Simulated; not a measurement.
# Zn6P4, a composed functional: a self-consistent calculation at fixed positions

Program: an electronic-structure code (development build), plane waves with its own PAW datasets. The cell is a known structure type with other elements put in, at an estimated volume. It was generated, and needn't be a real material.

## Input

Lengths are in Å, energies in eV and positions fractional. Keys for the starting density, mixing and convergence are left out.

```yaml
crystal:
  lattice:
    - [5.580941, 0.0, 0.0]
    - [0.0, 5.580941, 0.0]
    - [0.0, 0.0, 5.580941]
  atoms:
    - { symbol: Zn, position: [0.0, 0.5, 0.5] }
    - { symbol: Zn, position: [0.0, 0.5, 0.0] }
    - { symbol: Zn, position: [0.5, 0.0, 0.5] }
    - { symbol: Zn, position: [0.0, 0.0, 0.5] }
    - { symbol: Zn, position: [0.5, 0.0, 0.0] }
    - { symbol: Zn, position: [0.5, 0.5, 0.0] }
    - { symbol: P, position: [0.25, 0.25, 0.25] }
    - { symbol: P, position: [0.25, 0.75, 0.75] }
    - { symbol: P, position: [0.75, 0.75, 0.25] }
    - { symbol: P, position: [0.75, 0.25, 0.75] }
kpoints:
  mp_grid: { grid: [2, 2, 2], shift: [0, 0, 0] }
magnetization:
  spin_polarized: false
scf:
  occupations: { method: fermi_dirac, width: 0.0266 }
hamiltonian:
  pseudopotentials: { kind: paw }
  xc:
    exchange: hjs_pbesol
    correlation: pbesol
    exx: { coeff: 0.213, omega: 0.176 }
basis:
  ecutwfc: 420
```

## Result

The hybrid ran on the mesh above. Its free energy and density were then corrected to a 3×3×3 mesh, by adding the change that a PBEsol run showed between the two meshes.

- Free energy: -22718.5162 eV per cell, -2271.8516 eV per atom (its zero depends on the PAW datasets)
- Valence electrons: 92
- k-points at the start of the run: 4
- Spin: not polarised

Electrons near each atom are the smooth valence density's integral over a sphere (radii in Å: Zn 1.40, P 1.39). The spheres may overlap, only waves up to 11 Å⁻¹ are summed, and the values aren't ionic charges.

| Atom | Electrons |
|---|---|
| Zn 1 | 11.40 |
| Zn 2 | 11.40 |
| Zn 3 | 11.40 |
| Zn 4 | 11.40 |
| Zn 5 | 11.40 |
| Zn 6 | 11.40 |
| P 7 | 4.73 |
| P 8 | 4.73 |
| P 9 | 4.73 |
| P 10 | 4.73 |

Long-wave Fourier components of the smooth valence density, as its integral over the cell times exp(-iG·r), in electrons:

| h k l | d, Å | Re | Im |
|---|---|---|---|
| 0 1 1 | 3.946 | -18.8 | 0.00 |
| 0 1 -1 | 3.946 | -18.8 | 0.00 |
| 1 0 1 | 3.946 | -18.8 | 0.00 |
| 1 0 -1 | 3.946 | -18.8 | 0.00 |
| 1 1 0 | 3.946 | -18.8 | 0.00 |
| 1 -1 0 | 3.946 | -18.8 | 0.00 |
| 1 1 1 | 3.222 | 0.00 | 8.40 |
| 1 1 -1 | 3.222 | 0.00 | -8.40 |
| 1 -1 1 | 3.222 | 0.00 | -8.40 |
| 1 -1 -1 | 3.222 | 0.00 | 8.40 |
| 0 0 2 | 2.791 | 42.5 | 0.00 |
| 0 2 0 | 2.791 | 42.5 | 0.00 |
| 2 0 0 | 2.791 | 42.5 | 0.00 |
| 1 1 2 | 2.278 | -14.2 | 0.00 |

This state isn't known to be the ground state.
